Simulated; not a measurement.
# Ge2BaAg2Se4, RPBE: a self-consistent calculation at fixed positions

Program: an electronic-structure code (development build), plane waves with its own PAW datasets. The cell is a crystal's, with a point defect. It was generated, and needn't be a real material.

## Input

Lengths are in Å, energies in eV and positions fractional. Keys for the starting density, mixing and convergence are left out.

```yaml
crystal:
  lattice:
    - [-3.684368, 3.707773, 4.322644]
    - [3.621542, -3.646671, 4.215142]
    - [3.849827, 3.807459, -4.268872]
  atoms:
    - { symbol: Ge, position: [0.528227, 0.479017, 0.027706] }
    - { symbol: Ba, position: [0.968718, 0.930037, 0.967372] }
    - { symbol: Ag, position: [0.747472, 0.211359, 0.526005] }
    - { symbol: Ag, position: [0.269219, 0.733679, 0.394918] }
    - { symbol: Se, position: [0.91758, 0.886289, 0.446731] }
    - { symbol: Se, position: [0.45851, 0.436658, 0.577706] }
    - { symbol: Se, position: [0.15801, 0.490833, 0.985743] }
    - { symbol: Se, position: [0.476448, 0.125229, 0.991372] }
    - { symbol: Ge, position: [0.700981, 0.525136, 0.403208] }
kpoints:
  mp_grid: { grid: [3, 3, 4], shift: [0.0, 0.5, 0.5] }
magnetization:
  spin_polarized: false
scf:
  occupations: { method: fermi_dirac, width: 0.0105 }
  lower_state_search: "off"
hamiltonian:
  pseudopotentials: { kind: paw }
  xc: rpbe
basis:
  ecutwfc: 420
```

## Result

- Free energy: -51659.0377 eV per cell, -5739.8931 eV per atom (its zero depends on the PAW datasets)
- Energy extrapolated to zero smearing: -51659.0374 eV per cell
- Valence electrons: 140
- k-points at the start of the run: 18
- Spin: not polarised

Electrons near each atom are the smooth valence density's integral over a sphere (radii in Å: Ge 1.40, Ba 1.40, Ag 1.40, Se 1.40). The spheres may overlap, only waves up to 11 Å⁻¹ are summed, and the values aren't ionic charges.

| Atom | Electrons |
|---|---|
| Ge 1 | 13.26 |
| Ba 2 | 7.33 |
| Ag 3 | 18.05 |
| Ag 4 | 18.04 |
| Se 5 | 15.06 |
| Se 6 | 14.96 |
| Se 7 | 15.20 |
| Se 8 | 15.17 |
| Ge 9 | 13.28 |

Long-wave Fourier components of the smooth valence density, as its integral over the cell times exp(-iG·r), in electrons:

| h k l | d, Å | Re | Im |
|---|---|---|---|
| 1 0 0 | 5.680 | -18.9 | 4.71 |
| 1 0 -1 | 5.662 | -5.26 | -23.2 |
| 0 1 -1 | 5.597 | -20.4 | -13.8 |
| 0 1 0 | 5.578 | -22.3 | -3.38 |
| 0 0 1 | 5.414 | -18.4 | -11.1 |
| 1 -1 0 | 5.182 | 3.53 | -12.4 |
| 1 1 -1 | 4.268 | -35.0 | 14.7 |
| 1 -1 1 | 3.755 | -4.73 | 5.97 |
| 1 -1 -1 | 3.733 | 4.74 | -1.19 |
| 1 1 -2 | 3.352 | 14.6 | 29.5 |
| 1 1 0 | 3.351 | 38.5 | 29.5 |
| 2 0 -1 | 3.329 | 36.4 | -33.8 |
| 0 2 -1 | 3.262 | 30.9 | -15.5 |
| 1 0 1 | 3.178 | -7.31 | -25.1 |

This state isn't known to be the ground state.
